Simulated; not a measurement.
# Cl4Ce2, PBE: a self-consistent calculation at fixed positions

Program: an electronic-structure code (development build), plane waves with its own PAW datasets. The cell is a known structure type with other elements put in, then strained and with its atoms displaced. It was generated, and needn't be a real material.

## Input

Lengths are in Å, energies in eV and positions fractional. Keys for the starting density, mixing and convergence are left out.

```yaml
crystal:
  lattice:
    - [6.381857, 0.088755, -0.193997]
    - [0.092624, 6.934318, 0.038677]
    - [-0.127937, 0.024441, 4.283212]
  atoms:
    - { symbol: Cl, position: [0.250779, 0.318407, 0.015547] }
    - { symbol: Cl, position: [0.691015, 0.675981, 0.052408] }
    - { symbol: Cl, position: [0.761459, 0.171819, 0.540757] }
    - { symbol: Cl, position: [0.20883, 0.837523, 0.499734] }
    - { symbol: Ce, position: [0.007927, 0.994556, 0.984711] }
    - { symbol: Ce, position: [0.503011, 0.513468, 0.52009] }
kpoints:
  mp_grid: { grid: [3, 3, 4], shift: [0.5, 0.5, 0.0] }
magnetization:
  spin_polarized: false
scf:
  occupations: { method: fermi_dirac }
  lower_state_search: "off"
hamiltonian:
  pseudopotentials: { kind: paw }
  xc: pbe
basis:
  ecutwfc: 420
```

## Result

- Free energy: -17479.7644 eV per cell, -2913.2941 eV per atom (its zero depends on the PAW datasets)
- Energy extrapolated to zero smearing: -17479.3673 eV per cell
- Valence electrons: 52
- k-points at the start of the run: 19
- Spin: not polarised

Electrons near each atom are the smooth valence density's integral over a sphere (radii in Å: Cl 1.28, Ce 1.40). The spheres may overlap, only waves up to 11 Å⁻¹ are summed, and the values aren't ionic charges.

| Atom | Electrons |
|---|---|
| Cl 1 | 6.25 |
| Cl 2 | 6.30 |
| Cl 3 | 6.28 |
| Cl 4 | 6.32 |
| Ce 5 | 9.42 |
| Ce 6 | 9.39 |

Long-wave Fourier components of the smooth valence density, as its integral over the cell times exp(-iG·r), in electrons:

| h k l | d, Å | Re | Im |
|---|---|---|---|
| 0 1 0 | 6.932 | 0.83 | 0.84 |
| 1 0 0 | 6.371 | -0.26 | -0.53 |
| 1 1 0 | 4.757 | 17.2 | -2.01 |
| 1 -1 0 | 4.627 | 17.3 | 0.56 |
| 0 0 1 | 4.277 | -0.07 | 0.73 |
| 0 1 1 | 3.660 | 5.84 | 0.63 |
| 1 0 -1 | 3.655 | 9.36 | -1.38 |
| 0 1 -1 | 3.620 | 2.10 | -1.76 |
| 0 2 0 | 3.466 | 1.93 | -0.53 |
| 1 0 1 | 3.456 | 8.31 | -0.47 |
| 1 1 -1 | 3.240 | -12.0 | -4.35 |
| 1 -1 -1 | 3.226 | 13.6 | 2.54 |
| 2 0 0 | 3.186 | -3.36 | -4.64 |
| 1 1 1 | 3.124 | -13.6 | 2.11 |

This state isn't known to be the ground state.
